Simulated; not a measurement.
# K4Zn16P12, r2SCAN: a self-consistent calculation at fixed positions

Program: an electronic-structure code (development build), plane waves with its own PAW datasets. The cell is a crystal's, with a point defect. It was generated, and needn't be a real material.

## Input

Lengths are in Å, energies in eV and positions fractional. Keys for the starting density, mixing and convergence are left out.

```yaml
crystal:
  lattice:
    - [6.033451, 3.51372, -0.009757]
    - [-4.0282, 7.037658, -0.017931]
    - [4.024136, -2.37739, 11.379743]
  atoms:
    - { symbol: K, position: [0.005025, 0.005855, 0.500472] }
    - { symbol: K, position: [0.997291, 0.503803, 0.505063] }
    - { symbol: K, position: [0.502037, 0.256714, 0.503067] }
    - { symbol: K, position: [0.498363, 0.757413, 0.506457] }
    - { symbol: Zn, position: [0.197647, 0.200463, 0.906519] }
    - { symbol: Zn, position: [0.20478, 0.704364, 0.908237] }
    - { symbol: Zn, position: [0.692533, 0.455465, 0.910413] }
    - { symbol: Zn, position: [0.69686, 0.952505, 0.909915] }
    - { symbol: Zn, position: [0.306453, 0.041124, 0.087504] }
    - { symbol: Zn, position: [0.301813, 0.549495, 0.09036] }
    - { symbol: Zn, position: [0.802991, 0.297144, 0.091182] }
    - { symbol: Zn, position: [0.80401, 0.792292, 0.088856] }
    - { symbol: Zn, position: [0.415869, 0.380973, 0.255994] }
    - { symbol: Zn, position: [0.410906, 0.876866, 0.255708] }
    - { symbol: Zn, position: [0.914682, 0.131422, 0.265893] }
    - { symbol: Zn, position: [0.92199, 0.625595, 0.255828] }
    - { symbol: Zn, position: [0.09131, 0.365808, 0.740355] }
    - { symbol: Zn, position: [0.083289, 0.867129, 0.740885] }
    - { symbol: P, position: [0.584376, 0.127105, 0.741191] }
    - { symbol: Zn, position: [0.586598, 0.617759, 0.738239] }
    - { symbol: P, position: [0.263505, 0.09683, 0.70127] }
    - { symbol: P, position: [0.252275, 0.607732, 0.706913] }
    - { symbol: P, position: [0.758753, 0.356997, 0.702157] }
    - { symbol: P, position: [0.763515, 0.852716, 0.707225] }
    - { symbol: Zn, position: [0.232932, 0.150081, 0.294199] }
    - { symbol: P, position: [0.23708, 0.65753, 0.302909] }
    - { symbol: P, position: [0.735184, 0.399899, 0.298322] }
    - { symbol: P, position: [0.738236, 0.898727, 0.290848] }
    - { symbol: P, position: [0.007485, 0.001705, 0.995325] }
    - { symbol: P, position: [0.997819, 0.501729, 0.99958] }
    - { symbol: P, position: [0.496271, 0.25291, 0.999547] }
    - { symbol: P, position: [0.499512, 0.753532, 0.999645] }
kpoints:
  mp_grid: { grid: [3, 3, 2], shift: [0.0, 0.5, 0.0] }
magnetization:
  spin_polarized: false
scf:
  occupations: { method: fermi_dirac }
  lower_state_search: "off"
hamiltonian:
  pseudopotentials: { kind: paw }
  xc: r2scan
basis:
  ecutwfc: 500
```

## Result

- Free energy: -68497.4652 eV per cell, -2140.5458 eV per atom (its zero depends on the PAW datasets)
- Energy extrapolated to zero smearing: -68497.3448 eV per cell
- Valence electrons: 288
- k-points at the start of the run: 10
- Spin: not polarised

Electrons near each atom are the smooth valence density's integral over a sphere (radii in Å: K 1.40, Zn 1.40, P 1.39). The spheres may overlap, only waves up to 11 Å⁻¹ are summed, and the values aren't ionic charges.

| Atom | Electrons |
|---|---|
| K 1 | 7.87 |
| K 2 | 7.87 |
| K 3 | 7.86 |
| K 4 | 7.87 |
| Zn 5 | 11.29 |
| Zn 6 | 11.32 |
| Zn 7 | 11.27 |
| Zn 8 | 11.29 |
| Zn 9 | 11.28 |
| Zn 10 | 11.21 |
| Zn 11 | 11.22 |
| Zn 12 | 11.29 |
| Zn 13 | 11.33 |
| Zn 14 | 11.35 |
| Zn 15 | 11.41 |
| Zn 16 | 11.33 |
| Zn 17 | 11.33 |
| Zn 18 | 11.45 |
| P 19 | 4.43 |
| Zn 20 | 11.39 |
| P 21 | 4.67 |
| P 22 | 4.70 |
| P 23 | 4.66 |
| P 24 | 4.65 |
| Zn 25 | 11.50 |
| P 26 | 4.62 |
| P 27 | 4.62 |
| P 28 | 4.63 |
| P 29 | 4.57 |
| P 30 | 4.58 |
| P 31 | 4.54 |
| P 32 | 4.62 |

Long-wave Fourier components of the smooth valence density, as the integral over the cell of the density times exp(-iG·r), in electrons:

| h k l | d, Å | Re | Im |
|---|---|---|---|
| 0 0 1 | 11.374 | 45.6 | -12.4 |
| 0 1 -1 | 7.649 | 9.36 | 11.2 |
| 0 1 0 | 7.627 | -1.32 | 0.00 |
| 1 0 0 | 6.844 | 6.27 | -11.8 |
| 1 0 1 | 6.455 | -4.89 | 6.16 |
| 0 0 2 | 5.687 | -29.2 | 3.17 |
| 0 1 -2 | 5.551 | -2.76 | -4.14 |
| 0 1 1 | 5.526 | -10.9 | -5.84 |
| 1 0 -1 | 5.410 | 0.95 | -2.81 |
| 1 1 0 | 5.293 | -1.75 | -12.6 |
| 1 -1 1 | 5.256 | -6.47 | 3.19 |
| 1 1 -1 | 4.957 | -1.26 | -4.44 |
| 1 -1 0 | 4.916 | 11.8 | -3.18 |
| 1 0 2 | 4.873 | -3.89 | 10.9 |

This state isn't known to be the ground state.
